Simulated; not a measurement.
# InSiTe3, PBE: a self-consistent calculation at fixed positions

Program: an electronic-structure code (development build), plane waves with its own PAW datasets. The cell is strained, with displaced atoms. It was generated, and needn't be a real material.

## Input

Lengths are in Å, energies in eV and positions fractional. Keys for the starting density, mixing and convergence are left out.

```yaml
crystal:
  lattice:
    - [3.525724, 6.250363, -0.081095]
    - [-3.624832, 6.307583, -0.084779]
    - [0.003715, -0.096569, 7.302069]
  atoms:
    - { symbol: In, position: [0.337581, 0.323932, 0.514035] }
    - { symbol: Si, position: [0.012145, 0.97944, 0.371533] }
    - { symbol: Te, position: [0.000261, 0.67722, 0.244672] }
    - { symbol: Te, position: [0.334656, 0.992156, 0.239522] }
    - { symbol: Te, position: [0.649341, 0.353607, 0.234538] }
kpoints:
  mp_grid: { grid: [3, 3, 3], shift: [0.5, 0.0, 0.0] }
magnetization:
  spin_polarized: false
scf:
  occupations: { method: fermi_dirac }
  lower_state_search: "off"
hamiltonian:
  pseudopotentials: { kind: paw }
  xc: pbe
basis:
  ecutwfc: 420
```

## Result

- Free energy: -27171.5895 eV per cell, -5434.3179 eV per atom (its zero depends on the PAW datasets)
- Energy extrapolated to zero smearing: -27171.4865 eV per cell
- Valence electrons: 65
- k-points at the start of the run: 14
- Spin: not polarised

Electrons near each atom are the smooth valence density's integral over a sphere (radii in Å: In 1.40, Si 1.40, Te 1.40). The spheres may overlap, only waves up to 11 Å⁻¹ are summed, and the values aren't ionic charges.

| Atom | Electrons |
|---|---|
| In 1 | 11.27 |
| Si 2 | 3.11 |
| Te 3 | 14.07 |
| Te 4 | 14.00 |
| Te 5 | 13.93 |

Long-wave Fourier components of the smooth valence density, as the integral over the cell of the density times exp(-iG·r), in electrons:

| h k l | d, Å | Re | Im |
|---|---|---|---|
| 0 0 1 | 7.300 | -10.9 | -44.4 |
| 1 1 0 | 6.277 | -1.64 | 9.48 |
| 0 1 0 | 6.256 | -2.82 | -7.49 |
| 1 0 0 | 6.171 | -4.33 | -10.4 |
| 1 1 -1 | 4.823 | 5.17 | -5.66 |
| 0 1 -1 | 4.783 | -0.06 | 9.69 |
| 1 0 -1 | 4.742 | 3.13 | 9.87 |
| 0 1 1 | 4.718 | 5.85 | 6.69 |
| 1 1 1 | 4.698 | 3.71 | -12.2 |
| 1 0 1 | 4.684 | 2.91 | 7.94 |
| 0 0 2 | 3.650 | -23.8 | -4.01 |
| 1 2 0 | 3.637 | -7.68 | -25.9 |
| 2 1 0 | 3.587 | -6.38 | 27.6 |
| 1 -1 0 | 3.575 | -3.55 | -30.0 |

This state isn't known to be the ground state.
